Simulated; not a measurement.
# Sb2Be2Ca2, a composed functional: a self-consistent calculation at fixed positions

Program: an electronic-structure code (development build), plane waves with its own PAW datasets. The cell is a known structure type with other elements put in, then strained and with its atoms displaced. It was generated, and needn't be a real material.

## Input

Lengths are in Å, energies in eV and positions fractional. Keys for the starting density, mixing and convergence are left out.

```yaml
crystal:
  lattice:
    - [4.328231, -0.096064, 0.033734]
    - [-2.247309, 3.775497, -0.02144]
    - [0.075868, -0.011877, 9.929981]
  atoms:
    - { symbol: Sb, position: [0.243563, 0.633099, 0.258166] }
    - { symbol: Sb, position: [0.717693, 0.37489, 0.732861] }
    - { symbol: Be, position: [0.246033, 0.619954, 0.713375] }
    - { symbol: Be, position: [0.673188, 0.2831, 0.254378] }
    - { symbol: Ca, position: [0.01292, 0.05328, 0.02518] }
    - { symbol: Ca, position: [0.049645, 0.065225, 0.483563] }
kpoints:
  mp_grid: { grid: [5, 5, 2], shift: [0.5, 0.5, 0.0] }
magnetization:
  spin_polarized: false
scf:
  occupations: { method: fermi_dirac, width: 0.089 }
  lower_state_search: "off"
hamiltonian:
  pseudopotentials: { kind: paw }
  xc:
    exchange: { pbe: { weight: 1.0, kappa: 1.284, mu: 0.2792 } }
    correlation: lyp
basis:
  ecutwfc: 420
```

## Result

- Free energy: -16948.5346 eV per cell, -2824.7558 eV per atom (its zero depends on the PAW datasets)
- Energy extrapolated to zero smearing: -16948.4935 eV per cell
- Valence electrons: 54
- k-points at the start of the run: 26
- Spin: not polarised

Electrons near each atom are the smooth valence density's integral over a sphere (radii in Å: Sb 1.40, Be 1.31, Ca 1.40). The spheres may overlap, only waves up to 11 Å⁻¹ are summed, and the values aren't ionic charges.

| Atom | Electrons |
|---|---|
| Sb 1 | 13.38 |
| Sb 2 | 13.37 |
| Be 3 | 2.10 |
| Be 4 | 1.99 |
| Ca 5 | 8.35 |
| Ca 6 | 8.40 |

Long-wave Fourier components of the smooth valence density, as its integral over the cell times exp(-iG·r), in electrons:

| h k l | d, Å | Re | Im |
|---|---|---|---|
| 0 0 1 | 9.929 | -2.80 | -2.53 |
| 0 0 2 | 4.965 | -11.6 | -2.72 |
| 1 -1 0 | 3.814 | -2.56 | 0.28 |
| 0 1 0 | 3.725 | -3.25 | -4.76 |
| 1 0 0 | 3.670 | 10.5 | -2.79 |
| 1 -1 1 | 3.578 | 15.1 | 2.08 |
| 1 -1 -1 | 3.543 | -13.2 | 0.67 |
| 0 1 -1 | 3.490 | -11.2 | 2.94 |
| 0 1 1 | 3.485 | 13.9 | -1.55 |
| 1 0 1 | 3.456 | -18.1 | -2.48 |
| 1 0 -1 | 3.429 | 18.7 | 4.62 |
| 0 0 3 | 3.310 | 4.62 | -4.21 |
| 1 -1 2 | 3.046 | 21.7 | 3.50 |
| 1 -1 -2 | 3.004 | 24.7 | 3.50 |

This state isn't known to be the ground state.
